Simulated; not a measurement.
# Sn2Cd2S8Li4, r2SCAN: a self-consistent calculation at fixed positions

Program: an electronic-structure code (development build), plane waves with its own PAW datasets. The cell matches entry 4302974 of the Crystallography Open Database, at 0.990 times its volume per atom.

## Input

Lengths are in Å, energies in eV and positions fractional. Keys for the starting density, mixing and convergence are left out.

```yaml
crystal:
  lattice:
    - [7.929464, 0.0, 0.0]
    - [0.0, 6.945594, 0.0]
    - [0.0, 0.0, 6.467365]
  atoms:
    - { symbol: Sn, position: [0.5, 0.16993, 0.80797] }
    - { symbol: Sn, position: [0.0, 0.83007, 0.30797] }
    - { symbol: Cd, position: [0.5, 0.84284, 0.30459] }
    - { symbol: Cd, position: [0.0, 0.15716, 0.80459] }
    - { symbol: S, position: [0.5, 0.18476, 0.1754] }
    - { symbol: S, position: [0.0, 0.81524, 0.6754] }
    - { symbol: S, position: [0.5, 0.84406, 0.6973] }
    - { symbol: S, position: [0.0, 0.15594, 0.1973] }
    - { symbol: S, position: [0.25928, 0.3368, 0.6806] }
    - { symbol: S, position: [0.24072, 0.6632, 0.1806] }
    - { symbol: S, position: [0.74072, 0.3368, 0.6806] }
    - { symbol: S, position: [0.75928, 0.6632, 0.1806] }
    - { symbol: Li, position: [0.2453, 0.3324, 0.304] }
    - { symbol: Li, position: [0.2547, 0.6676, 0.804] }
    - { symbol: Li, position: [0.7547, 0.3324, 0.304] }
    - { symbol: Li, position: [0.7453, 0.6676, 0.804] }
kpoints:
  mp_grid: { grid: [3, 3, 3], shift: [0.5, 0.0, 0.0] }
magnetization:
  spin_polarized: false
scf:
  occupations: { method: fermi_dirac }
  lower_state_search: "off"
hamiltonian:
  pseudopotentials: { kind: paw }
  xc: r2scan
basis:
  ecutwfc: 500
```

## Result

- Free energy: -36696.8916 eV per cell, -2293.5557 eV per atom (its zero depends on the PAW datasets)
- Energy extrapolated to zero smearing: -36696.8916 eV per cell
- Valence electrons: 128
- k-points at the start of the run: 8
- Spin: not polarised

Electrons near each atom are the smooth valence density's integral over a sphere (radii in Å: Sn 1.40, Cd 1.40, S 1.32, Li 1.40). The spheres may overlap, only waves up to 11 Å⁻¹ are summed, and the values aren't ionic charges.

| Atom | Electrons |
|---|---|
| Sn 1 | 12.41 |
| Sn 2 | 12.41 |
| Cd 3 | 18.74 |
| Cd 4 | 18.74 |
| S 5 | 5.43 |
| S 6 | 5.43 |
| S 7 | 5.42 |
| S 8 | 5.42 |
| S 9 | 5.41 |
| S 10 | 5.41 |
| S 11 | 5.41 |
| S 12 | 5.41 |
| Li 13 | 2.89 |
| Li 14 | 2.89 |
| Li 15 | 2.89 |
| Li 16 | 2.89 |

Long-wave Fourier components of the smooth valence density, as its integral over the cell times exp(-iG·r), in electrons:

| h k l | d, Å | Re | Im |
|---|---|---|---|
| 0 1 0 | 6.946 | 25.9 | 0.00 |
| 1 1 0 | 5.225 | 0.00 | -7.56 |
| 1 -1 0 | 5.225 | 0.00 | 7.56 |
| 1 0 1 | 5.012 | 2.79 | 9.70 |
| 1 0 -1 | 5.012 | 2.79 | -9.70 |
| 0 1 1 | 4.733 | 35.6 | -13.1 |
| 0 1 -1 | 4.733 | -35.6 | -13.1 |
| 1 1 1 | 4.064 | 2.21 | 6.61 |
| 1 1 -1 | 4.064 | 2.21 | -6.61 |
| 1 -1 1 | 4.064 | 2.21 | 6.61 |
| 1 -1 -1 | 4.064 | 2.21 | -6.61 |
| 2 0 0 | 3.965 | 42.0 | 0.00 |
| 0 2 0 | 3.473 | -38.5 | 0.00 |
| 2 1 0 | 3.443 | 41.7 | 0.00 |

This state isn't known to be the ground state.
